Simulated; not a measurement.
# SnAs2S6Tl2, a composed functional: a self-consistent calculation at fixed positions

Program: an electronic-structure code (development build), plane waves with its own PAW datasets. The cell is a known structure type with other elements put in, at an estimated volume. It was generated, and needn't be a real material.

## Input

Lengths are in Å, energies in eV and positions fractional. Keys for the starting density, mixing and convergence are left out.

```yaml
crystal:
  lattice:
    - [3.345161, 5.793986, 0.0]
    - [-3.345161, 5.793986, 0.0]
    - [0.0, 0.0, 7.175387]
  atoms:
    - { symbol: Sn, position: [0.0, 0.0, 0.0] }
    - { symbol: As, position: [0.3333, 0.3334, 0.0665] }
    - { symbol: As, position: [0.6667, 0.6666, 0.9335] }
    - { symbol: S, position: [0.1163, 0.2205, 0.2262] }
    - { symbol: S, position: [0.6632, 0.1163, 0.2262] }
    - { symbol: S, position: [0.2205, 0.6632, 0.2262] }
    - { symbol: S, position: [0.8837, 0.7795, 0.7738] }
    - { symbol: S, position: [0.3368, 0.8837, 0.7738] }
    - { symbol: S, position: [0.7795, 0.3368, 0.7738] }
    - { symbol: Tl, position: [0.3333, 0.3334, 0.6033] }
    - { symbol: Tl, position: [0.6667, 0.6666, 0.3967] }
kpoints:
  mp_grid: { grid: [3, 3, 3], shift: [0.0, 0.0, 0.5] }
magnetization:
  spin_polarized: false
scf:
  occupations: { method: gaussian, width: 0.1451 }
  lower_state_search: "off"
hamiltonian:
  pseudopotentials: { kind: paw }
  xc: { exchange: { b88: 0.51, rpw86: 0.49 }, correlation: pbesol }
basis:
  ecutwfc: 420
```

## Result

- Free energy: -44365.1683 eV per cell, -4033.1971 eV per atom (its zero depends on the PAW datasets)
- Energy extrapolated to zero smearing: -44365.1683 eV per cell
- Valence electrons: 106
- k-points at the start of the run: 14
- Spin: not polarised

Electrons near each atom are the smooth valence density's integral over a sphere (radii in Å: Sn 1.40, As 1.40, S 1.32, Tl 1.40). The spheres may overlap, only waves up to 11 Å⁻¹ are summed, and the values aren't ionic charges.

| Atom | Electrons |
|---|---|
| Sn 1 | 12.27 |
| As 2 | 14.19 |
| As 3 | 14.19 |
| S 4 | 5.35 |
| S 5 | 5.35 |
| S 6 | 5.35 |
| S 7 | 5.35 |
| S 8 | 5.35 |
| S 9 | 5.35 |
| Tl 10 | 11.14 |
| Tl 11 | 11.14 |

Long-wave Fourier components of the smooth valence density, as its integral over the cell times exp(-iG·r), in electrons:

| h k l | d, Å | Re | Im |
|---|---|---|---|
| 0 0 1 | 7.175 | 23.9 | 0.00 |
| 1 0 0 | 5.794 | -8.14 | 0.00 |
| 0 1 0 | 5.794 | -8.17 | 0.00 |
| 1 1 0 | 5.794 | -8.14 | 0.00 |
| 0 1 1 | 4.508 | 2.34 | 0.00 |
| 0 1 -1 | 4.508 | 12.6 | 0.00 |
| 1 0 1 | 4.508 | 2.34 | 0.00 |
| 1 0 -1 | 4.508 | 12.6 | 0.00 |
| 1 1 1 | 4.508 | 12.6 | 0.00 |
| 1 1 -1 | 4.508 | 2.34 | 0.00 |
| 0 0 2 | 3.588 | 8.94 | 0.00 |
| 1 -1 0 | 3.345 | 38.4 | 0.00 |
| 1 2 0 | 3.345 | 38.4 | 0.00 |
| 2 1 0 | 3.345 | 38.4 | 0.00 |

This state isn't known to be the ground state.
